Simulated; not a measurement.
# Cd4V8O16, r2SCAN: a self-consistent calculation at fixed positions

Program: an electronic-structure code (development build), plane waves with its own PAW datasets. The cell is strained, with displaced atoms. It was generated, and needn't be a real material.

## Input

Lengths are in Å, energies in eV and positions fractional. Keys for the starting density, mixing and convergence are left out.

```yaml
crystal:
  lattice:
    - [-4.436044, 8.668188, 4.674028]
    - [4.221637, 0.087531, 4.284559]
    - [4.351523, 4.313011, -0.042355]
  atoms:
    - { symbol: Cd, position: [0.005794, 0.999419, 0.988874] }
    - { symbol: Cd, position: [0.498769, 0.497082, 0.009182] }
    - { symbol: Cd, position: [0.123838, 0.366477, 0.255096] }
    - { symbol: Cd, position: [0.624797, 0.87192, 0.264386] }
    - { symbol: V, position: [0.312322, 0.939264, 0.631705] }
    - { symbol: V, position: [0.814861, 0.455117, 0.602366] }
    - { symbol: V, position: [0.062789, 0.678128, 0.635117] }
    - { symbol: V, position: [0.563733, 0.192749, 0.613054] }
    - { symbol: V, position: [0.314686, 0.933788, 0.122723] }
    - { symbol: V, position: [0.822853, 0.443546, 0.116849] }
    - { symbol: V, position: [0.317945, 0.448445, 0.604146] }
    - { symbol: V, position: [0.811291, 0.950172, 0.627877] }
    - { symbol: O, position: [0.197553, 0.582182, 0.400207] }
    - { symbol: O, position: [0.695919, 0.092162, 0.38808] }
    - { symbol: O, position: [0.221053, 0.080558, 0.857331] }
    - { symbol: O, position: [0.71552, 0.555684, 0.868748] }
    - { symbol: O, position: [0.185885, 0.595484, 0.833168] }
    - { symbol: O, position: [0.695327, 0.078387, 0.818568] }
    - { symbol: O, position: [0.425249, 0.867868, 0.853703] }
    - { symbol: O, position: [0.91478, 0.359179, 0.864388] }
    - { symbol: O, position: [0.411231, 0.803779, 0.394354] }
    - { symbol: O, position: [0.897855, 0.28959, 0.390114] }
    - { symbol: O, position: [0.432548, 0.281452, 0.838778] }
    - { symbol: O, position: [0.934374, 0.770432, 0.858221] }
    - { symbol: O, position: [0.202725, 0.00913, 0.394451] }
    - { symbol: O, position: [0.696152, 0.525531, 0.392413] }
    - { symbol: O, position: [0.437791, 0.299007, 0.427784] }
    - { symbol: O, position: [0.926485, 0.803948, 0.429093] }
kpoints:
  mp_grid: { grid: [2, 4, 4], shift: [0.0, 0.0, 0.0] }
magnetization:
  spin_polarized: false
scf:
  occupations: { method: fermi_dirac }
  lower_state_search: "off"
hamiltonian:
  pseudopotentials: { kind: paw }
  xc: r2scan
basis:
  ecutwfc: 500
```

## Result

- Free energy: -65519.0606 eV per cell, -2339.9664 eV per atom (its zero depends on the PAW datasets)
- Energy extrapolated to zero smearing: -65518.5042 eV per cell
- Valence electrons: 280
- k-points at the start of the run: 20
- Spin: not polarised

Electrons near each atom are the smooth valence density's integral over a sphere (radii in Å: Cd 1.40, V 1.40, O 0.95). The spheres may overlap, only waves up to 11 Å⁻¹ are summed, and the values aren't ionic charges.

| Atom | Electrons |
|---|---|
| Cd 1 | 18.76 |
| Cd 2 | 18.78 |
| Cd 3 | 18.81 |
| Cd 4 | 18.92 |
| V 5 | 12.72 |
| V 6 | 12.69 |
| V 7 | 12.74 |
| V 8 | 12.90 |
| V 9 | 12.80 |
| V 10 | 13.14 |
| V 11 | 12.91 |
| V 12 | 13.01 |
| O 13 | 5.77 |
| O 14 | 5.77 |
| O 15 | 5.77 |
| O 16 | 5.72 |
| O 17 | 5.74 |
| O 18 | 5.75 |
| O 19 | 5.79 |
| O 20 | 5.78 |
| O 21 | 5.77 |
| O 22 | 5.83 |
| O 23 | 5.76 |
| O 24 | 5.80 |
| O 25 | 5.77 |
| O 26 | 5.79 |
| O 27 | 5.80 |
| O 28 | 5.74 |

Long-wave Fourier components of the smooth valence density, as its integral over the cell times exp(-iG·r), in electrons:

| h k l | d, Å | Re | Im |
|---|---|---|---|
| 1 0 0 | 10.317 | -0.41 | 0.23 |
| 1 0 1 | 5.185 | 4.48 | 0.53 |
| 0 1 1 | 5.182 | -1.26 | 3.55 |
| 2 0 0 | 5.158 | -5.64 | 7.73 |
| 0 1 0 | 5.155 | -0.72 | 0.17 |
| 0 0 1 | 5.058 | -9.67 | 5.51 |
| 1 1 1 | 4.995 | -8.37 | -9.04 |
| 1 -1 0 | 4.862 | -7.51 | -7.94 |
| 1 1 0 | 4.396 | 0.41 | -0.87 |
| 1 -1 -1 | 4.335 | -4.86 | -2.00 |
| 2 0 1 | 4.300 | 1.98 | 1.23 |
| 1 0 -1 | 4.090 | 2.31 | -4.02 |
| 2 1 1 | 4.026 | -3.39 | 1.55 |
| 2 -1 0 | 3.900 | -1.60 | -0.70 |

This state isn't known to be the ground state.
